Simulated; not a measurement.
# Br8Pa2, r2SCAN: a self-consistent calculation at fixed positions

Program: an electronic-structure code (development build), plane waves with its own PAW datasets. The cell is strained, with displaced atoms. It was generated, and needn't be a real material.

## Input

Lengths are in Å, energies in eV and positions fractional. Keys for the starting density, mixing and convergence are left out.

```yaml
crystal:
  lattice:
    - [-4.389738, 4.390252, 3.959222]
    - [4.389328, -4.390142, 3.958646]
    - [4.389706, 4.39011, -3.9591]
  atoms:
    - { symbol: Br, position: [0.353358, 0.795104, 0.550907] }
    - { symbol: Br, position: [0.781483, 0.742493, 0.417201] }
    - { symbol: Br, position: [0.748373, 0.841008, 0.997896] }
    - { symbol: Br, position: [0.813089, 0.353643, 0.070851] }
    - { symbol: Br, position: [0.625132, 0.198275, 0.421947] }
    - { symbol: Br, position: [0.176023, 0.582836, 0.92824] }
    - { symbol: Br, position: [0.242047, 0.197716, 0.063879] }
    - { symbol: Br, position: [0.189854, 0.259232, 0.535714] }
    - { symbol: Pa, position: [0.110723, 0.891537, 0.274136] }
    - { symbol: Pa, position: [0.864129, 0.081858, 0.743185] }
kpoints:
  mp_grid: { grid: [3, 3, 3], shift: [0.5, 0.5, 0.5] }
magnetization:
  spin_polarized: false
scf:
  occupations: { method: cold, width: 0.014 }
  lower_state_search: "off"
hamiltonian:
  pseudopotentials: { kind: paw }
  xc: r2scan
basis:
  ecutwfc: 500
```

## Result

- Free energy: -49672.3162 eV per cell, -4967.2316 eV per atom (its zero depends on the PAW datasets)
- Energy extrapolated to zero smearing: -49672.3162 eV per cell
- Valence electrons: 82
- k-points at the start of the run: 14
- Spin: not polarised

Electrons near each atom are the smooth valence density's integral over a sphere (radii in Å: Br 1.40, Pa 1.40). The spheres may overlap, only waves up to 11 Å⁻¹ are summed, and the values aren't ionic charges.

| Atom | Electrons |
|---|---|
| Br 1 | 6.18 |
| Br 2 | 6.27 |
| Br 3 | 6.23 |
| Br 4 | 6.14 |
| Br 5 | 6.11 |
| Br 6 | 6.13 |
| Br 7 | 6.21 |
| Br 8 | 6.25 |
| Pa 9 | 9.72 |
| Pa 10 | 9.67 |

Long-wave Fourier components of the smooth valence density, as its integral over the cell times exp(-iG·r), in electrons:

| h k l | d, Å | Re | Im |
|---|---|---|---|
| 1 -1 0 | 6.208 | 3.87 | 3.78 |
| 0 0 1 | 6.208 | -1.51 | -4.49 |
| 1 0 0 | 5.880 | 14.2 | 1.01 |
| 0 1 -1 | 5.880 | -11.8 | -1.48 |
| 1 0 -1 | 5.880 | 10.6 | 2.43 |
| 0 1 0 | 5.879 | 14.9 | -0.99 |
| 1 -1 1 | 4.390 | -19.3 | 0.76 |
| 1 -1 -1 | 4.389 | 19.2 | 4.91 |
| 1 1 -1 | 3.959 | 0.07 | 0.37 |
| 2 -1 0 | 3.518 | 1.66 | 0.62 |
| 0 1 -2 | 3.518 | -1.54 | -1.03 |
| 1 0 1 | 3.518 | 2.40 | 1.33 |
| 1 -2 1 | 3.518 | -2.39 | -0.33 |
| 2 -1 -1 | 3.518 | 1.33 | 0.17 |

This state isn't known to be the ground state.
